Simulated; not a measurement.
# Cu2Ce2Sn2, PBE: a self-consistent calculation at fixed positions

Program: an electronic-structure code (development build), plane waves with its own PAW datasets. The cell is strained, with displaced atoms. It was generated, and needn't be a real material.

## Input

Lengths are in Å, energies in eV and positions fractional. Keys for the starting density, mixing and convergence are left out.

```yaml
crystal:
  lattice:
    - [2.395209, 4.115159, 0.02671]
    - [-2.308783, 4.065261, 0.041203]
    - [-0.024873, 0.067288, 7.562245]
  atoms:
    - { symbol: Cu, position: [0.361694, 0.28591, 0.262568] }
    - { symbol: Cu, position: [0.642786, 0.676468, 0.761141] }
    - { symbol: Ce, position: [0.975974, 0.016533, 0.992883] }
    - { symbol: Ce, position: [0.023028, 0.004987, 0.48707] }
    - { symbol: Sn, position: [0.346914, 0.349564, 0.726754] }
    - { symbol: Sn, position: [0.638389, 0.671683, 0.229671] }
kpoints:
  mp_grid: { grid: [5, 5, 3], shift: [0.0, 0.5, 0.0] }
magnetization:
  spin_polarized: true
scf:
  occupations: { method: fermi_dirac }
hamiltonian:
  pseudopotentials: { kind: paw }
  xc: pbe
basis:
  ecutwfc: 420
```

## Result

- Free energy: -38452.6069 eV per cell, -6408.7678 eV per atom (its zero depends on the PAW datasets)
- Energy extrapolated to zero smearing: -38452.3876 eV per cell
- Valence electrons: 90
- k-points at the start of the run: 38
- Spin: collinear
- Total spin moment of the cell: about 1.9 μB

Electrons near each atom are the smooth valence density's integral over a sphere (radii in Å: Cu 1.40, Ce 1.40, Sn 1.40). The spheres may overlap, only waves up to 11 Å⁻¹ are summed, and the values aren't ionic charges. The spin moments are the program's own, from other spheres that don't overlap.

| Atom | Electrons | Spin moment, μB |
|---|---|---|
| Cu 1 | 18.48 | 0.01 |
| Cu 2 | 18.44 | 0.00 |
| Ce 3 | 9.28 | 0.86 |
| Ce 4 | 9.31 | 0.83 |
| Sn 5 | 12.38 | -0.01 |
| Sn 6 | 12.42 | -0.01 |

Long-wave Fourier components of the smooth valence density, as its integral over the cell times exp(-iG·r), in electrons:

| h k l | d, Å | Re | Im |
|---|---|---|---|
| 0 0 1 | 7.561 | -0.37 | -0.39 |
| 1 0 0 | 4.115 | -19.6 | -0.24 |
| 1 1 0 | 4.089 | -10.2 | -2.50 |
| 0 1 0 | 4.040 | -8.11 | -1.50 |
| 0 0 2 | 3.781 | -37.7 | 1.05 |
| 1 1 1 | 3.623 | 9.41 | -0.16 |
| 1 0 1 | 3.619 | -9.31 | 6.46 |
| 1 0 -1 | 3.610 | 9.58 | 4.83 |
| 0 1 1 | 3.585 | -13.4 | -0.81 |
| 1 1 -1 | 3.571 | -8.69 | -6.04 |
| 0 1 -1 | 3.542 | 13.4 | 8.63 |
| 1 1 2 | 2.800 | 27.6 | 1.30 |
| 1 0 2 | 2.788 | 34.2 | 0.92 |
| 0 1 2 | 2.780 | 25.2 | 1.81 |

This state isn't known to be the ground state. An open f shell has many self-consistent states, and a run often ends in a higher one.
